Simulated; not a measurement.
# Fe4Cr4P4, PBE: a self-consistent calculation at fixed positions

Program: an electronic-structure code (development build), plane waves with its own PAW datasets. The cell is a slab in vacuum. It was generated, and needn't be a real material.

## Input

Lengths are in Å, energies in eV and positions fractional. Keys for the starting density, mixing and convergence are left out.

```yaml
crystal:
  lattice:
    - [6.698666, 0.0, 0.0]
    - [0.032586, 5.845793, 0.0]
    - [0.0, 0.0, 16.552151]
  atoms:
    - { symbol: Fe, position: [0.555398, 0.160712, 0.155948] }
    - { symbol: Fe, position: [0.052413, 0.333328, 0.055709] }
    - { symbol: Fe, position: [0.919895, 0.636011, 0.160844] }
    - { symbol: Fe, position: [0.419279, 0.867971, 0.050629] }
    - { symbol: Cr, position: [0.197997, 0.040977, 0.160266] }
    - { symbol: Cr, position: [0.691299, 0.496256, 0.054502] }
    - { symbol: Cr, position: [0.344828, 0.566804, 0.167632] }
    - { symbol: Cr, position: [0.834642, 0.981356, 0.06787] }
    - { symbol: P, position: [0.620513, 0.78545, 0.17064] }
    - { symbol: P, position: [0.127493, 0.753041, 0.053605] }
    - { symbol: P, position: [0.860972, 0.288005, 0.169936] }
    - { symbol: P, position: [0.374476, 0.240997, 0.058413] }
kpoints:
  mp_grid: { grid: [3, 3, 1], shift: [0.5, 0.5, 0.0] }
magnetization:
  spin_polarized: false
scf:
  occupations: { method: fermi_dirac }
  lower_state_search: "off"
hamiltonian:
  pseudopotentials: { kind: paw }
  xc: pbe
basis:
  ecutwfc: 420
```

## Result

- Free energy: -34446.7869 eV per cell, -2870.5656 eV per atom (its zero depends on the PAW datasets)
- Energy extrapolated to zero smearing: -34446.3157 eV per cell
- Valence electrons: 140
- k-points at the start of the run: 5
- Spin: not polarised

Electrons near each atom are the smooth valence density's integral over a sphere (radii in Å: Fe 1.40, Cr 1.40, P 1.39). The spheres may overlap, only waves up to 11 Å⁻¹ are summed, and the values aren't ionic charges.

| Atom | Electrons |
|---|---|
| Fe 1 | 16.36 |
| Fe 2 | 15.90 |
| Fe 3 | 16.19 |
| Fe 4 | 16.10 |
| Cr 5 | 13.30 |
| Cr 6 | 13.17 |
| Cr 7 | 13.21 |
| Cr 8 | 13.37 |
| P 9 | 4.98 |
| P 10 | 4.96 |
| P 11 | 5.06 |
| P 12 | 5.18 |

Long-wave Fourier components of the smooth valence density, as its integral over the cell times exp(-iG·r), in electrons:

| h k l | d, Å | Re | Im |
|---|---|---|---|
| 0 0 1 | 16.552 | 100 | -82.6 |
| 0 0 2 | 8.276 | 19.9 | -101 |
| 1 0 0 | 6.699 | -1.45 | 0.62 |
| 1 0 1 | 6.209 | -1.10 | 3.95 |
| 1 0 -1 | 6.209 | 1.23 | 0.27 |
| 0 1 0 | 5.846 | 1.61 | -0.14 |
| 0 0 3 | 5.517 | -31.3 | -58.2 |
| 0 1 1 | 5.512 | 2.56 | -0.96 |
| 0 1 -1 | 5.512 | 2.09 | -0.58 |
| 1 0 2 | 5.207 | 3.40 | 5.53 |
| 1 0 -2 | 5.207 | 1.95 | 4.00 |
| 0 1 2 | 4.775 | 1.85 | -3.64 |
| 0 1 -2 | 4.775 | 3.81 | 0.81 |
| 1 1 0 | 4.417 | -10.3 | -9.66 |

This state isn't known to be the ground state.
